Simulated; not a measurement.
# Os2As4, r2SCAN: a self-consistent calculation at fixed positions

Program: an electronic-structure code (development build), plane waves with its own PAW datasets. The cell is a known structure type with other elements put in, then strained and with its atoms displaced. It was generated, and needn't be a real material.

## Input

Lengths are in Å, energies in eV and positions fractional. Keys for the starting density, mixing and convergence are left out.

```yaml
crystal:
  lattice:
    - [5.469018, 0.116181, -0.010335]
    - [0.13422, 6.021926, -0.023625]
    - [-0.005903, -0.011681, 3.028404]
  atoms:
    - { symbol: Os, position: [0.002764, 0.99627, 0.984157] }
    - { symbol: Os, position: [0.506555, 0.49896, 0.507405] }
    - { symbol: As, position: [0.156389, 0.374783, 0.984478] }
    - { symbol: As, position: [0.831172, 0.627905, 0.007602] }
    - { symbol: As, position: [0.669133, 0.124848, 0.483783] }
    - { symbol: As, position: [0.341171, 0.878542, 0.486421] }
kpoints:
  mp_grid: { grid: [4, 3, 6], shift: [0.5, 0.5, 0.5] }
magnetization:
  spin_polarized: false
scf:
  occupations: { method: gaussian, width: 0.1989 }
  lower_state_search: "off"
hamiltonian:
  pseudopotentials: { kind: paw }
  xc: r2scan
basis:
  ecutwfc: 500
```

## Result

- Free energy: -42254.7928 eV per cell, -7042.4655 eV per atom (its zero depends on the PAW datasets)
- Energy extrapolated to zero smearing: -42254.7928 eV per cell
- Valence electrons: 92
- k-points at the start of the run: 36
- Spin: not polarised

Electrons near each atom are the smooth valence density's integral over a sphere (radii in Å: Os 1.40, As 1.40). The spheres may overlap, only waves up to 11 Å⁻¹ are summed, and the values aren't ionic charges.

| Atom | Electrons |
|---|---|
| Os 1 | 15.19 |
| Os 2 | 15.15 |
| As 3 | 14.39 |
| As 4 | 14.52 |
| As 5 | 14.53 |
| As 6 | 14.50 |

Long-wave Fourier components of the smooth valence density, as the integral over the cell of the density times exp(-iG·r), in electrons:

| h k l | d, Å | Re | Im |
|---|---|---|---|
| 0 1 0 | 6.018 | 0.40 | 0.19 |
| 1 0 0 | 5.465 | 0.19 | 1.29 |
| 1 1 0 | 4.136 | 5.90 | -1.29 |
| 1 -1 0 | 3.961 | 5.98 | -0.27 |
| 0 0 1 | 3.028 | -0.01 | -0.02 |
| 0 2 0 | 3.009 | 18.1 | 0.52 |
| 2 0 0 | 2.732 | -1.06 | -1.07 |
| 0 1 -1 | 2.713 | -10.9 | 1.66 |
| 0 1 1 | 2.697 | -9.27 | -0.65 |
| 1 2 0 | 2.686 | 31.2 | -0.02 |
| 1 0 -1 | 2.653 | 33.7 | -1.95 |
| 1 0 1 | 2.645 | 36.2 | 1.22 |
| 1 -2 0 | 2.589 | -31.1 | -0.76 |
| 2 1 0 | 2.530 | -22.5 | 1.38 |

This state isn't known to be the ground state.
